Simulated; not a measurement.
# IrCa2N2, PBE with spin-orbit coupling: a self-consistent calculation at fixed positions

Program: an electronic-structure code (development build), plane waves with its own PAW datasets. The cell is a known structure type with other elements put in, at an estimated volume. It was generated, and needn't be a real material.

## Input

Lengths are in Å, energies in eV and positions fractional. Keys for the starting density, mixing and convergence are left out.

```yaml
crystal:
  lattice:
    - [0.0, 3.597264, 0.0]
    - [3.597264, 0.0, 0.0]
    - [1.798632, 1.798632, -6.35346]
  atoms:
    - { symbol: Ir, position: [0.0, 0.0, 0.0] }
    - { symbol: Ca, position: [0.336, 0.336, 0.328] }
    - { symbol: Ca, position: [0.664, 0.664, 0.672] }
    - { symbol: "N", position: [0.1455, 0.1455, 0.709] }
    - { symbol: "N", position: [0.8545, 0.8545, 0.291] }
kpoints:
  mp_grid: { grid: [5, 5, 3], shift: [0.5, 0.5, 0.5] }
magnetization:
  noncollinear: true
  spin_orbit: true
scf:
  occupations: { method: fermi_dirac }
hamiltonian:
  pseudopotentials: { kind: paw_fr }
  xc: pbe
basis:
  ecutwfc: 420
```

## Result

- Free energy: -16371.9407 eV per cell, -3274.3881 eV per atom (its zero depends on the PAW datasets)
- Energy extrapolated to zero smearing: -16371.8841 eV per cell
- Valence electrons: 47
- k-points at the start of the run: 24
- Spin: spinor wavefunctions, with every site's spin moment under 0.01 μB

Electrons near each atom are the smooth valence density's integral over a sphere (radii in Å: Ir 1.40, Ca 1.40, N 1.02). The spheres may overlap, only waves up to 11 Å⁻¹ are summed, and the values aren't ionic charges.

| Atom | Electrons |
|---|---|
| Ir 1 | 16.38 |
| Ca 2 | 8.58 |
| Ca 3 | 8.58 |
| N 4 | 4.93 |
| N 5 | 4.93 |

Long-wave Fourier components of the smooth valence density, as its integral over the cell times exp(-iG·r), in electrons:

| h k l | d, Å | Re | Im |
|---|---|---|---|
| 0 0 1 | 6.354 | 4.62 | 0.00 |
| 0 1 0 | 3.461 | 9.30 | 0.00 |
| 0 1 1 | 3.461 | 9.30 | 0.00 |
| 1 0 0 | 3.461 | 9.30 | 0.00 |
| 1 0 1 | 3.461 | 9.30 | 0.00 |
| 0 0 2 | 3.177 | -2.24 | 0.00 |
| 0 1 2 | 2.742 | 13.5 | 0.00 |
| 0 1 -1 | 2.742 | 13.5 | 0.00 |
| 1 0 2 | 2.742 | 13.5 | 0.00 |
| 1 0 -1 | 2.742 | 13.5 | 0.00 |
| 1 1 1 | 2.544 | 23.6 | 0.00 |
| 1 -1 0 | 2.544 | 23.6 | 0.00 |
| 1 1 0 | 2.361 | 1.65 | 0.00 |
| 1 1 2 | 2.361 | 1.65 | 0.00 |

This state isn't known to be the ground state.
